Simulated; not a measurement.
# S2La, PBE: a self-consistent calculation at fixed positions

Program: an electronic-structure code (development build), plane waves with its own PAW datasets. The cell is a crystal's, with a point defect. It was generated, and needn't be a real material.

## Input

Lengths are in Å, energies in eV and positions fractional. Keys for the starting density, mixing and convergence are left out.

```yaml
crystal:
  lattice:
    - [4.294131, -0.059121, -0.036069]
    - [-2.198266, 3.776478, 0.082599]
    - [-0.030196, -2.364975, 7.467984]
  atoms:
    - { symbol: S, position: [0.222095, 0.467594, 0.704017] }
    - { symbol: S, position: [0.742707, 0.511287, 0.295829] }
    - { symbol: La, position: [0.501854, 0.984701, 0.498996] }
kpoints:
  mp_grid: { grid: [5, 5, 3], shift: [0.5, 0.5, 0.5] }
magnetization:
  spin_polarized: false
scf:
  occupations: { method: fermi_dirac }
  lower_state_search: "off"
hamiltonian:
  pseudopotentials: { kind: paw }
  xc: pbe
basis:
  ecutwfc: 420
```

## Result

- Free energy: -8058.0767 eV per cell, -2686.0256 eV per atom (its zero depends on the PAW datasets)
- Energy extrapolated to zero smearing: -8057.9903 eV per cell
- Valence electrons: 23
- k-points at the start of the run: 38
- Spin: not polarised

Electrons near each atom are the smooth valence density's integral over a sphere (radii in Å: S 1.32, La 1.40). The spheres may overlap, only waves up to 11 Å⁻¹ are summed, and the values aren't ionic charges.

| Atom | Electrons |
|---|---|
| S 1 | 5.18 |
| S 2 | 5.18 |
| La 3 | 8.15 |

Long-wave Fourier components of the smooth valence density, as its integral over the cell times exp(-iG·r), in electrons:

| h k l | d, Å | Re | Im |
|---|---|---|---|
| 0 0 1 | 7.507 | -12.0 | -0.06 |
| 0 0 2 | 3.753 | -0.36 | 0.06 |
| 1 -1 0 | 3.736 | -4.84 | 0.62 |
| 0 1 -1 | 3.673 | -4.14 | -0.41 |
| 1 0 0 | 3.635 | -4.73 | 0.13 |
| 0 1 0 | 3.590 | -1.61 | 0.05 |
| 1 -1 1 | 3.540 | -1.48 | -0.82 |
| 1 0 -1 | 3.496 | -1.39 | -0.81 |
| 1 -1 -1 | 3.178 | 9.77 | -0.26 |
| 1 0 1 | 3.086 | 9.32 | 0.55 |
| 0 1 -2 | 3.069 | 9.06 | 0.67 |
| 0 1 1 | 2.929 | -1.65 | -0.25 |
| 1 0 -2 | 2.846 | -1.24 | 0.37 |
| 1 -1 2 | 2.846 | -1.21 | 0.48 |

This state isn't known to be the ground state.
